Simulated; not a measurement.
# Li2Ir2F8, revPBE: a self-consistent calculation at fixed positions

Program: an electronic-structure code (development build), plane waves with its own PAW datasets. The cell is a known structure type with other elements put in, then strained and with its atoms displaced. It was generated, and needn't be a real material.

## Input

Lengths are in Å, energies in eV and positions fractional. Keys for the starting density, mixing and convergence are left out.

```yaml
crystal:
  lattice:
    - [5.714196, -0.053204, 0.105408]
    - [-0.045543, 4.758181, -0.150814]
    - [-2.281367, -0.141723, 5.252979]
  atoms:
    - { symbol: Li, position: [0.509472, 0.50268, 0.009403] }
    - { symbol: Li, position: [0.50507, 0.023846, 0.500451] }
    - { symbol: Ir, position: [0.998557, 0.986698, 0.985664] }
    - { symbol: Ir, position: [0.999664, 0.485581, 0.504415] }
    - { symbol: F, position: [0.856264, 0.807927, 0.688972] }
    - { symbol: F, position: [0.158153, 0.312631, 0.841867] }
    - { symbol: F, position: [0.125522, 0.195562, 0.325386] }
    - { symbol: F, position: [0.879637, 0.704981, 0.191667] }
    - { symbol: F, position: [0.310018, 0.659363, 0.60859] }
    - { symbol: F, position: [0.667928, 0.204721, 0.867298] }
    - { symbol: F, position: [0.677683, 0.313265, 0.391306] }
    - { symbol: F, position: [0.329286, 0.826018, 0.123411] }
kpoints:
  mp_grid: { grid: [4, 4, 4], shift: [0.5, 0.5, 0.0] }
magnetization:
  spin_polarized: false
scf:
  occupations: { method: fermi_dirac, width: 0.0362 }
  lower_state_search: "off"
hamiltonian:
  pseudopotentials: { kind: paw }
  xc: revpbe
basis:
  ecutwfc: 420
```

## Result

- Free energy: -30776.3987 eV per cell, -2564.6999 eV per atom (its zero depends on the PAW datasets)
- Energy extrapolated to zero smearing: -30776.3983 eV per cell
- Valence electrons: 96
- k-points at the start of the run: 32
- Spin: not polarised

Electrons near each atom are the smooth valence density's integral over a sphere (radii in Å: Li 1.40, Ir 1.40, F 0.96). The spheres may overlap, only waves up to 11 Å⁻¹ are summed, and the values aren't ionic charges.

| Atom | Electrons |
|---|---|
| Li 1 | 2.96 |
| Li 2 | 2.97 |
| Ir 3 | 16.61 |
| Ir 4 | 16.69 |
| F 5 | 6.90 |
| F 6 | 6.72 |
| F 7 | 6.79 |
| F 8 | 6.74 |
| F 9 | 6.85 |
| F 10 | 6.72 |
| F 11 | 6.83 |
| F 12 | 6.76 |

Long-wave Fourier components of the smooth valence density, as its integral over the cell times exp(-iG·r), in electrons:

| h k l | d, Å | Re | Im |
|---|---|---|---|
| 0 0 1 | 5.286 | -0.65 | 1.36 |
| 1 0 0 | 5.280 | 28.1 | -0.38 |
| 1 0 -1 | 4.754 | 0.46 | -1.10 |
| 0 1 0 | 4.751 | -1.05 | -1.25 |
| 0 1 -1 | 3.648 | 21.7 | 2.77 |
| 1 -1 0 | 3.607 | -2.30 | -0.71 |
| 1 1 0 | 3.461 | 2.94 | 2.66 |
| 0 1 1 | 3.429 | 22.8 | 1.46 |
| 1 1 -1 | 3.392 | 31.4 | 0.17 |
| 1 -1 -1 | 3.330 | 30.6 | -3.77 |
| 1 0 1 | 3.177 | -0.92 | -1.15 |
| 1 0 -2 | 2.838 | 12.2 | -3.76 |
| 2 0 -1 | 2.835 | -0.04 | 2.88 |
| 1 -1 1 | 2.721 | 9.07 | -0.81 |

This state isn't known to be the ground state.
